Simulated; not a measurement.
# Ir4Lu4Si4, PBE: a self-consistent calculation at fixed positions

Program: an electronic-structure code (development build), plane waves with its own PAW datasets. The cell is disordered. It was generated, and needn't be a real material.

## Input

Lengths are in Å, energies in eV and positions fractional. Keys for the starting density, mixing and convergence are left out.

```yaml
crystal:
  lattice:
    - [5.426541, -0.55908, -0.18163]
    - [-0.045305, 5.117552, 4.318958]
    - [-0.000313, -1.283692, 6.587286]
  atoms:
    - { symbol: Ir, position: [0.917169, 0.028124, 0.995801] }
    - { symbol: Ir, position: [0.531131, 0.41167, 0.313543] }
    - { symbol: Ir, position: [0.202327, 0.186414, 0.208203] }
    - { symbol: Ir, position: [0.149655, 0.788406, 0.551723] }
    - { symbol: Lu, position: [0.869101, 0.11129, 0.550005] }
    - { symbol: Lu, position: [0.098263, 0.608252, 0.255843] }
    - { symbol: Lu, position: [0.771519, 0.601918, 0.887357] }
    - { symbol: Lu, position: [0.616991, 0.784277, 0.393925] }
    - { symbol: Si, position: [0.641411, 0.353156, 0.678776] }
    - { symbol: Si, position: [0.320274, 0.46711, 0.832297] }
    - { symbol: Si, position: [0.571371, 0.18145, 0.043367] }
    - { symbol: Si, position: [0.260365, 0.197563, 0.737446] }
kpoints:
  mp_grid: { grid: [4, 3, 3], shift: [0.5, 0.0, 0.0] }
magnetization:
  spin_polarized: false
scf:
  occupations: { method: fermi_dirac }
  lower_state_search: "off"
hamiltonian:
  pseudopotentials: { kind: paw }
  xc: pbe
basis:
  ecutwfc: 420
```

## Result

- Free energy: -109212.9674 eV per cell, -9101.0806 eV per atom (its zero depends on the PAW datasets)
- Energy extrapolated to zero smearing: -109212.8425 eV per cell
- Valence electrons: 184
- k-points at the start of the run: 18
- Spin: not polarised

Electrons near each atom are the smooth valence density's integral over a sphere (radii in Å: Ir 1.40, Lu 1.40, Si 1.40). The spheres may overlap, only waves up to 11 Å⁻¹ are summed, and the values aren't ionic charges.

| Atom | Electrons |
|---|---|
| Ir 1 | 16.27 |
| Ir 2 | 16.24 |
| Ir 3 | 16.38 |
| Ir 4 | 16.20 |
| Lu 5 | 23.35 |
| Lu 6 | 23.05 |
| Lu 7 | 23.27 |
| Lu 8 | 23.29 |
| Si 9 | 4.34 |
| Si 10 | 4.25 |
| Si 11 | 4.33 |
| Si 12 | 3.96 |

Long-wave Fourier components of the smooth valence density, as its integral over the cell times exp(-iG·r), in electrons:

| h k l | d, Å | Re | Im |
|---|---|---|---|
| 0 0 1 | 5.856 | -21.0 | -29.9 |
| 0 1 0 | 5.811 | -4.63 | 16.9 |
| 0 1 1 | 5.766 | -11.7 | -0.03 |
| 1 0 0 | 5.422 | 24.9 | 22.5 |
| 1 -1 0 | 4.212 | 25.7 | 4.52 |
| 1 -1 -1 | 4.095 | 6.37 | -25.3 |
| 1 0 1 | 4.070 | -16.2 | 10.2 |
| 1 0 -1 | 3.893 | 32.0 | -5.32 |
| 1 1 1 | 3.819 | -8.44 | 8.97 |
| 1 1 0 | 3.755 | 9.73 | 4.12 |
| 0 1 -1 | 3.381 | -16.5 | -18.9 |
| 0 1 2 | 3.355 | 9.59 | -25.3 |
| 0 2 1 | 3.329 | 32.2 | -6.32 |
| 1 -1 1 | 2.996 | 20.6 | -22.2 |

This state isn't known to be the ground state.
